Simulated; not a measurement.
# Ta2O4Ag2, PBE: a self-consistent calculation at fixed positions

Program: an electronic-structure code (development build), plane waves with its own PAW datasets. The cell is a known structure type with other elements put in, at an estimated volume. It was generated, and needn't be a real material.

## Input

Lengths are in Å, energies in eV and positions fractional. Keys for the starting density, mixing and convergence are left out.

```yaml
crystal:
  lattice:
    - [1.582978, 2.741797, 0.0]
    - [-1.582978, 2.741797, 0.0]
    - [0.0, 0.0, 12.912809]
  atoms:
    - { symbol: Ta, position: [0.0, 0.0, 0.0] }
    - { symbol: Ta, position: [0.0, 0.0, 0.5] }
    - { symbol: O, position: [0.3333, 0.3334, 0.0833] }
    - { symbol: O, position: [0.6666, 0.6667, 0.5833] }
    - { symbol: O, position: [0.3333, 0.3334, 0.4167] }
    - { symbol: O, position: [0.6667, 0.6667, 0.9167] }
    - { symbol: Ag, position: [0.3333, 0.3334, 0.25] }
    - { symbol: Ag, position: [0.6666, 0.6667, 0.75] }
kpoints:
  mp_grid: { grid: [7, 7, 2], shift: [0.0, 0.0, 0.0] }
magnetization:
  spin_polarized: false
scf:
  occupations: { method: fermi_dirac }
  lower_state_search: "off"
hamiltonian:
  pseudopotentials: { kind: paw }
  xc: pbe
basis:
  ecutwfc: 420
```

## Result

- Free energy: -37316.1947 eV per cell, -4664.5243 eV per atom (its zero depends on the PAW datasets)
- Energy extrapolated to zero smearing: -37316.1396 eV per cell
- Valence electrons: 88
- k-points at the start of the run: 50
- Spin: not polarised

Electrons near each atom are the smooth valence density's integral over a sphere (radii in Å: Ta 1.40, O 0.95, Ag 1.40). The spheres may overlap, only waves up to 11 Å⁻¹ are summed, and the values aren't ionic charges.

| Atom | Electrons |
|---|---|
| Ta 1 | 11.46 |
| Ta 2 | 11.46 |
| O 3 | 5.75 |
| O 4 | 5.75 |
| O 5 | 5.75 |
| O 6 | 5.75 |
| Ag 7 | 18.05 |
| Ag 8 | 18.05 |

Long-wave Fourier components of the smooth valence density, as its integral over the cell times exp(-iG·r), in electrons:

| h k l | d, Å | Re | Im |
|---|---|---|---|
| 0 0 2 | 6.456 | -1.51 | 0.00 |
| 0 0 4 | 3.228 | 31.6 | 0.00 |
| 0 1 0 | 2.742 | -8.49 | 0.01 |
| 1 0 0 | 2.742 | -8.49 | -0.01 |
| 1 1 0 | 2.742 | -8.48 | 0.00 |
| 0 1 1 | 2.682 | -27.1 | 0.01 |
| 0 1 -1 | 2.682 | 27.1 | -0.01 |
| 1 0 1 | 2.682 | -27.1 | -0.01 |
| 1 0 -1 | 2.682 | 27.1 | 0.01 |
| 1 1 1 | 2.682 | 27.1 | 0.00 |
| 1 1 -1 | 2.682 | -27.1 | 0.00 |
| 0 1 2 | 2.524 | 17.4 | 0.00 |
| 0 1 -2 | 2.524 | 17.4 | 0.00 |
| 1 0 2 | 2.524 | 17.4 | 0.00 |

This state isn't known to be the ground state.
